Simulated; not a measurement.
# Se2CrKLiAl2O6Cl, a composed functional +U: a self-consistent calculation at fixed positions

Program: an electronic-structure code (development build), plane waves with its own PAW datasets. The cell is a stack of two films. It was generated, and needn't be a real material.

## Input

Lengths are in Å, energies in eV and positions fractional. Keys for the starting density, mixing and convergence are left out.

```yaml
crystal:
  lattice:
    - [4.604076, -0.057905, 0.066386]
    - [-2.25175, -3.857771, -0.006169]
    - [0.225245, -0.10587, 15.132032]
  atoms:
    - { symbol: Se, position: [0.039223, 0.041739, 0.180522] }
    - { symbol: Se, position: [0.6951, 0.366146, 0.056865] }
    - { symbol: Cr, position: [0.375908, 0.710309, 0.122144] }
    - { symbol: K, position: [0.704531, 0.360091, 0.298523] }
    - { symbol: Li, position: [0.41643, 0.898018, 0.783603] }
    - { symbol: Al, position: [0.09984, 0.212351, 0.78585] }
    - { symbol: Al, position: [0.754505, 0.559939, 0.785989] }
    - { symbol: O, position: [0.057956, 0.893375, 0.86312] }
    - { symbol: O, position: [0.796831, 0.261141, 0.869861] }
    - { symbol: O, position: [0.414279, 0.515078, 0.86349] }
    - { symbol: O, position: [0.427893, 0.262661, 0.701084] }
    - { symbol: O, position: [0.06145, 0.52042, 0.703637] }
    - { symbol: O, position: [0.793186, 0.884566, 0.703302] }
    - { symbol: Cl, position: [0.428782, 0.888478, 0.474805] }
kpoints:
  mp_grid: { grid: [5, 5, 2], shift: [0.0, 0.0, 0.5] }
magnetization:
  spin_polarized: true
scf:
  occupations: { method: fermi_dirac }
hamiltonian:
  pseudopotentials: { kind: paw }
  xc:
    exchange: { pbe: { weight: 1.0, kappa: 1.118, mu: 0.1495 } }
    correlation: pbesol
  hubbard:
    projectors: all-electron-ortho-atomic
    sites: [{ species: Cr, l: d, u_eff: 4.8 }]
basis:
  ecutwfc: 420
```

## Result

- Free energy: -21470.4704 eV per cell, -1533.6050 eV per atom (its zero depends on the PAW datasets)
- Energy extrapolated to zero smearing: -21470.3252 eV per cell
- Valence electrons: 107
- k-points at the start of the run: 25
- Spin: collinear
- Total spin moment of the cell: about -2.8 μB

Electrons near each atom are the smooth valence density's integral over a sphere (radii in Å: Se 1.40, Cr 1.40, K 1.40, Li 1.40, Al 1.40, O 0.95, Cl 1.28). The spheres may overlap, only waves up to 11 Å⁻¹ are summed, and the values aren't ionic charges. The spin moments are the program's own, from other spheres that don't overlap.

| Atom | Electrons | Spin moment, μB |
|---|---|---|
| Se 1 | 14.94 | -0.50 |
| Se 2 | 14.69 | -0.87 |
| Cr 3 | 12.86 | 3.86 |
| K 4 | 7.85 | -0.02 |
| Li 5 | 3.71 | -0.01 |
| Al 6 | 4.33 | 0.00 |
| Al 7 | 4.13 | 0.00 |
| O 8 | 5.62 | -0.53 |
| O 9 | 5.48 | -0.74 |
| O 10 | 5.58 | -0.60 |
| O 11 | 5.50 | -0.70 |
| O 12 | 5.48 | -0.75 |
| O 13 | 5.51 | -0.69 |
| Cl 14 | 5.96 | -0.52 |

Eigenvalues of the Hubbard occupation matrices (spin up; spin down):

- Cr 3 3d: 0.77 0.82 0.98 0.98 0.99; 0.02 0.02 0.02 0.08 0.11

Long-wave Fourier components of the smooth valence density, as its integral over the cell times exp(-iG·r), in electrons:

| h k l | d, Å | Re | Im |
|---|---|---|---|
| 0 0 1 | 15.126 | 30.2 | 0.16 |
| 0 0 2 | 7.563 | -20.9 | -17.1 |
| 0 0 3 | 5.042 | -18.2 | -20.5 |
| 1 0 0 | 4.004 | -3.28 | 5.55 |
| 1 -1 0 | 3.916 | -3.98 | -6.03 |
| 1 0 1 | 3.902 | 2.19 | 4.48 |
| 0 1 0 | 3.885 | -1.14 | -5.60 |
| 1 0 -1 | 3.840 | -0.08 | 4.60 |
| 1 -1 1 | 3.808 | 0.20 | -2.29 |
| 0 0 4 | 3.781 | -11.9 | 3.69 |
| 0 1 1 | 3.776 | -8.78 | -9.22 |
| 1 -1 -1 | 3.775 | 2.76 | -3.82 |
| 0 1 -1 | 3.751 | -5.24 | 0.11 |
| 1 0 2 | 3.587 | -18.1 | 3.66 |

This state isn't known to be the ground state.
